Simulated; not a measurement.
# PSc, PBE: a self-consistent calculation at fixed positions

Program: an electronic-structure code (development build), plane waves with its own PAW datasets. The cell matches entry 2310238 of the Crystallography Open Database, at 1.041 times its volume per atom.

## Input

Lengths are in Å, energies in eV and positions fractional. Keys for the starting density, mixing and convergence are left out.

```yaml
crystal:
  lattice:
    - [0.0, 2.692021, 2.692021]
    - [2.692021, 0.0, 2.692021]
    - [2.692021, 2.692021, 0.0]
  atoms:
    - { symbol: P, position: [0.5, 0.5, 0.5] }
    - { symbol: Sc, position: [0.0, 0.0, 0.0] }
kpoints:
  mp_grid: { grid: [6, 6, 6], shift: [0.0, 0.0, 0.0] }
magnetization:
  spin_polarized: false
scf:
  occupations: { method: fermi_dirac }
  lower_state_search: "off"
hamiltonian:
  pseudopotentials: { kind: paw }
  xc: pbe
basis:
  ecutwfc: 420
```

## Result

- Free energy: -2894.5137 eV per cell, -1447.2569 eV per atom (its zero depends on the PAW datasets)
- Energy extrapolated to zero smearing: -2894.5079 eV per cell
- Valence electrons: 16
- k-points at the start of the run: 16
- Spin: not polarised

Electrons near each atom are the smooth valence density's integral over a sphere (radii in Å: P 1.39, Sc 1.40). The spheres may overlap, only waves up to 11 Å⁻¹ are summed, and the values aren't ionic charges.

| Atom | Electrons |
|---|---|
| P 1 | 4.62 |
| Sc 2 | 9.53 |

Long-wave Fourier components of the smooth valence density, as its integral over the cell times exp(-iG·r), in electrons:

| h k l | d, Å | Re | Im |
|---|---|---|---|
| 0 1 0 | 3.108 | 4.49 | 0.00 |
| 1 0 0 | 3.108 | 4.49 | 0.00 |
| 0 0 1 | 3.108 | 4.49 | 0.00 |
| 1 1 1 | 3.108 | 4.49 | 0.00 |
| 0 1 1 | 2.692 | 7.08 | 0.00 |
| 1 0 1 | 2.692 | 7.08 | 0.00 |
| 1 1 0 | 2.692 | 7.08 | 0.00 |
| 1 2 1 | 1.903 | 3.95 | 0.00 |
| 1 -1 0 | 1.903 | 3.95 | 0.00 |
| 2 1 1 | 1.903 | 3.95 | 0.00 |
| 0 1 -1 | 1.903 | 3.95 | 0.00 |
| 1 0 -1 | 1.903 | 3.95 | 0.00 |
| 1 1 2 | 1.903 | 3.95 | 0.00 |
| 0 2 1 | 1.623 | 3.03 | 0.00 |

This state isn't known to be the ground state.
